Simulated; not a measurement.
# Cs2NaVCl5Ir, r2SCAN: a self-consistent calculation at fixed positions

Program: an electronic-structure code (development build), plane waves with its own PAW datasets. The cell is a crystal's, with a point defect. It was generated, and needn't be a real material.

## Input

Lengths are in Å, energies in eV and positions fractional. Keys for the starting density, mixing and convergence are left out.

```yaml
crystal:
  lattice:
    - [-0.000797, 5.256495, 5.257793]
    - [5.199623, 0.087725, 5.169271]
    - [5.212776, 5.181126, 0.074572]
  atoms:
    - { symbol: Cs, position: [0.275932, 0.248611, 0.247998] }
    - { symbol: Cs, position: [0.750952, 0.753305, 0.752793] }
    - { symbol: Na, position: [0.492129, 0.517664, 0.485823] }
    - { symbol: V, position: [0.001872, 0.0108, 0.991012] }
    - { symbol: Cl, position: [0.21714, 0.763595, 0.789873] }
    - { symbol: Ir, position: [0.770096, 0.243382, 0.738817] }
    - { symbol: Cl, position: [0.784751, 0.216157, 0.219228] }
    - { symbol: Cl, position: [0.236777, 0.741684, 0.248047] }
    - { symbol: Cl, position: [0.750296, 0.783751, 0.25129] }
    - { symbol: Cl, position: [0.2218, 0.225653, 0.772837] }
kpoints:
  mp_grid: { grid: [3, 3, 3], shift: [0.0, 0.0, 0.5] }
magnetization:
  spin_polarized: false
scf:
  occupations: { method: fermi_dirac }
  lower_state_search: "off"
hamiltonian:
  pseudopotentials: { kind: paw }
  xc: r2scan
basis:
  ecutwfc: 500
```

## Result

- Free energy: -33155.5708 eV per cell, -3315.5571 eV per atom (its zero depends on the PAW datasets)
- Energy extrapolated to zero smearing: -33155.4491 eV per cell
- Valence electrons: 92
- k-points at the start of the run: 14
- Spin: not polarised

Electrons near each atom are the smooth valence density's integral over a sphere (radii in Å: Cs 1.40, Na 1.40, V 1.40, Cl 1.28, Ir 1.40). The spheres may overlap, only waves up to 11 Å⁻¹ are summed, and the values aren't ionic charges.

| Atom | Electrons |
|---|---|
| Cs 1 | 6.69 |
| Cs 2 | 6.68 |
| Na 3 | 8.30 |
| V 4 | 12.22 |
| Cl 5 | 6.26 |
| Ir 6 | 15.69 |
| Cl 7 | 6.28 |
| Cl 8 | 6.25 |
| Cl 9 | 6.24 |
| Cl 10 | 6.28 |

Long-wave Fourier components of the smooth valence density, as its integral over the cell times exp(-iG·r), in electrons:

| h k l | d, Å | Re | Im |
|---|---|---|---|
| 1 0 0 | 6.051 | 8.18 | 8.44 |
| 1 1 1 | 6.050 | 9.30 | 8.49 |
| 0 0 1 | 5.934 | 5.89 | 8.56 |
| 0 1 0 | 5.915 | 7.64 | -8.58 |
| 0 1 1 | 5.207 | 26.9 | 0.18 |
| 1 1 0 | 5.174 | 26.6 | -0.68 |
| 1 0 1 | 5.173 | 9.14 | 2.73 |
| 2 1 1 | 3.717 | 8.83 | -0.90 |
| 1 0 -1 | 3.675 | 23.8 | -5.19 |
| 1 1 2 | 3.674 | 8.84 | -1.68 |
| 1 -1 0 | 3.665 | 8.87 | 4.64 |
| 1 2 1 | 3.665 | 24.0 | -1.48 |
| 0 1 -1 | 3.602 | 8.21 | -2.23 |
| 2 1 0 | 3.151 | 5.01 | 5.32 |

This state isn't known to be the ground state.
